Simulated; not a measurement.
# Y2H4, PBE: a self-consistent calculation at fixed positions

Program: an electronic-structure code (development build), plane waves with its own PAW datasets. The cell is strained, with displaced atoms. It was generated, and needn't be a real material. It carries a charge of +2 e.

## Input

Lengths are in Å, energies in eV and positions fractional. Keys for the starting density, mixing and convergence are left out.

```yaml
crystal:
  lattice:
    - [-2.592535, 0.000367, 2.624382]
    - [2.623737, -0.059665, 2.655585]
    - [-0.060032, 5.197245, -0.059298]
  atoms:
    - { symbol: "Y", position: [0.010771, 0.995921, 0.012099] }
    - { symbol: "Y", position: [0.482933, 0.497455, 0.509035] }
    - { symbol: H, position: [0.993063, 0.517909, 0.251412] }
    - { symbol: H, position: [0.511808, 0.007551, 0.74055] }
    - { symbol: H, position: [0.998972, 0.514736, 0.753825] }
    - { symbol: H, position: [0.525641, 0.995196, 0.244621] }
kpoints:
  mp_grid: { grid: [5, 5, 4], shift: [0.5, 0.5, 0.5] }
magnetization:
  spin_polarized: false
scf:
  occupations: { method: fermi_dirac }
  lower_state_search: "off"
hamiltonian:
  pseudopotentials: { kind: paw }
  xc: pbe
total_charge: 2
basis:
  ecutwfc: 420
```

## Result

- Free energy: -7782.7417 eV per cell, -1297.1236 eV per atom (its zero depends on the PAW datasets)
- Energy extrapolated to zero smearing: -7782.7411 eV per cell
- Valence electrons: 24
- k-points at the start of the run: 50
- Spin: not polarised

Electrons near each atom are the smooth valence density's integral over a sphere (radii in Å: Y 1.40, H 0.66). The spheres may overlap, only waves up to 11 Å⁻¹ are summed, and the values aren't ionic charges.

| Atom | Electrons |
|---|---|
| Y 1 | 8.54 |
| Y 2 | 8.54 |
| H 3 | 0.68 |
| H 4 | 0.67 |
| H 5 | 0.67 |
| H 6 | 0.68 |

Long-wave Fourier components of the smooth valence density, as the integral over the cell of the density times exp(-iG·r), in electrons:

| h k l | d, Å | Re | Im |
|---|---|---|---|
| 0 0 1 | 5.195 | -0.02 | -0.15 |
| 0 1 0 | 3.731 | 0.01 | 0.24 |
| 1 0 0 | 3.689 | 0.04 | -0.85 |
| 0 1 -1 | 3.078 | 10.7 | 0.92 |
| 1 0 1 | 3.008 | 10.6 | -0.49 |
| 1 0 -1 | 3.007 | 10.4 | 0.89 |
| 0 1 1 | 2.986 | 10.5 | -0.48 |
| 1 1 0 | 2.639 | 5.97 | 0.68 |
| 1 -1 0 | 2.607 | 5.87 | -0.04 |
| 0 0 2 | 2.598 | 5.80 | -1.26 |
| 1 1 -1 | 2.375 | 0.07 | -0.58 |
| 1 -1 1 | 2.352 | 0.03 | -0.79 |
| 1 1 1 | 2.332 | -0.02 | -0.71 |
| 1 -1 -1 | 2.309 | -0.02 | -0.61 |

This state isn't known to be the ground state.
